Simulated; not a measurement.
# Cu2Dy2, PBE: a self-consistent calculation at fixed positions

Program: an electronic-structure code (development build), plane waves with its own PAW datasets. The cell is disordered. It was generated, and needn't be a real material.

## Input

Lengths are in Å, energies in eV and positions fractional. Keys for the starting density, mixing and convergence are left out.

```yaml
crystal:
  lattice:
    - [5.252947, -0.80329, -1.167809]
    - [0.497613, 4.5496, 0.955824]
    - [0.13058, -0.012271, 3.827466]
  atoms:
    - { symbol: Cu, position: [0.103372, 0.388587, 0.962975] }
    - { symbol: Cu, position: [0.596888, 0.354309, 0.954734] }
    - { symbol: Dy, position: [0.823588, 0.916394, 0.714811] }
    - { symbol: Dy, position: [0.279474, 0.833366, 0.350323] }
kpoints:
  mp_grid: { grid: [4, 4, 5], shift: [0.5, 0.5, 0.5] }
magnetization:
  spin_polarized: false
scf:
  occupations: { method: fermi_dirac }
  lower_state_search: "off"
hamiltonian:
  pseudopotentials: { kind: paw }
  xc: pbe
basis:
  ecutwfc: 420
```

## Result

- Free energy: -34453.2339 eV per cell, -8613.3085 eV per atom (its zero depends on the PAW datasets)
- Energy extrapolated to zero smearing: -34452.4944 eV per cell
- Valence electrons: 78
- k-points at the start of the run: 40
- Spin: not polarised

Electrons near each atom are the smooth valence density's integral over a sphere (radii in Å: Cu 1.40, Dy 1.40). The spheres may overlap, only waves up to 11 Å⁻¹ are summed, and the values aren't ionic charges.

| Atom | Electrons |
|---|---|
| Cu 1 | 18.45 |
| Cu 2 | 18.31 |
| Dy 3 | 17.99 |
| Dy 4 | 17.99 |

Long-wave Fourier components of the smooth valence density, as its integral over the cell times exp(-iG·r), in electrons:

| h k l | d, Å | Re | Im |
|---|---|---|---|
| 1 0 0 | 5.344 | 4.00 | -2.04 |
| 0 1 0 | 4.571 | -1.38 | -2.39 |
| 0 0 1 | 3.695 | 19.0 | 10.5 |
| 1 -1 0 | 3.562 | -4.26 | 2.69 |
| 1 1 0 | 3.392 | 8.87 | 8.61 |
| 1 0 -1 | 3.311 | 22.8 | -2.60 |
| 0 1 1 | 3.191 | -17.9 | -28.3 |
| 1 -1 -1 | 2.986 | 11.6 | -18.6 |
| 1 0 1 | 2.826 | -20.5 | 10.5 |
| 2 0 0 | 2.672 | -9.38 | -12.6 |
| 0 1 -1 | 2.635 | -31.1 | -26.3 |
| 1 1 1 | 2.546 | -23.3 | -1.96 |
| 1 1 -1 | 2.454 | 11.8 | 11.8 |
| 2 0 -1 | 2.362 | 13.6 | -31.3 |

This state isn't known to be the ground state.
